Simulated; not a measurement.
# SnHgK2Se4, r2SCAN: a self-consistent calculation at fixed positions

Program: an electronic-structure code (development build), plane waves with its own PAW datasets. The cell matches entry 1535475 of the Crystallography Open Database, at 1.036 times its volume per atom.

## Input

Lengths are in Å, energies in eV and positions fractional. Keys for the starting density, mixing and convergence are left out.

```yaml
crystal:
  lattice:
    - [-4.081223, 4.081223, 3.515484]
    - [4.081223, -4.081223, 3.515484]
    - [4.081223, 4.081223, -3.515484]
  atoms:
    - { symbol: Sn, position: [0.5, 0.5, 0.0] }
    - { symbol: Hg, position: [0.0, 0.0, 0.0] }
    - { symbol: K, position: [0.5, 0.0, 0.5] }
    - { symbol: K, position: [0.0, 0.5, 0.5] }
    - { symbol: Se, position: [0.5641, 0.5641, 0.6556] }
    - { symbol: Se, position: [0.4359, 0.0915, 0.0] }
    - { symbol: Se, position: [0.9085, 0.9085, 0.3444] }
    - { symbol: Se, position: [0.0915, 0.4359, 0.0] }
kpoints:
  mp_grid: { grid: [4, 4, 3], shift: [0.0, 0.0, 0.5] }
magnetization:
  spin_polarized: false
scf:
  occupations: { method: fermi_dirac }
  lower_state_search: "off"
hamiltonian:
  pseudopotentials: { kind: paw }
  xc: r2scan
basis:
  ecutwfc: 500
```

## Result

- Free energy: -44870.8824 eV per cell, -5608.8603 eV per atom (its zero depends on the PAW datasets)
- Energy extrapolated to zero smearing: -44870.8824 eV per cell
- Valence electrons: 116
- k-points at the start of the run: 17
- Spin: not polarised

Electrons near each atom are the smooth valence density's integral over a sphere (radii in Å: Sn 1.40, Hg 1.40, K 1.40, Se 1.40). The spheres may overlap, only waves up to 11 Å⁻¹ are summed, and the values aren't ionic charges.

| Atom | Electrons |
|---|---|
| Sn 1 | 12.22 |
| Hg 2 | 18.55 |
| K 3 | 7.83 |
| K 4 | 7.83 |
| Se 5 | 15.01 |
| Se 6 | 15.01 |
| Se 7 | 15.01 |
| Se 8 | 15.01 |

Long-wave Fourier components of the smooth valence density, as its integral over the cell times exp(-iG·r), in electrons:

| h k l | d, Å | Re | Im |
|---|---|---|---|
| 0 0 1 | 5.772 | 26.9 | 0.00 |
| 1 -1 0 | 5.772 | 26.9 | 0.00 |
| 0 1 0 | 5.327 | 3.40 | 0.00 |
| 0 1 -1 | 5.327 | 3.40 | 0.00 |
| 1 0 0 | 5.327 | 3.40 | 0.00 |
| 1 0 -1 | 5.327 | 3.40 | 0.00 |
| 1 -1 -1 | 4.081 | 9.07 | 0.00 |
| 1 -1 1 | 4.081 | 9.07 | 0.00 |
| 1 1 -1 | 3.515 | -12.9 | 0.00 |
| 2 -1 -1 | 3.240 | 5.72 | 33.4 |
| 0 1 1 | 3.240 | 5.72 | -33.4 |
| 0 1 -2 | 3.240 | 5.72 | -33.4 |
| 1 0 1 | 3.240 | 5.72 | -33.4 |
| 1 0 -2 | 3.240 | 5.72 | -33.4 |

This state isn't known to be the ground state.
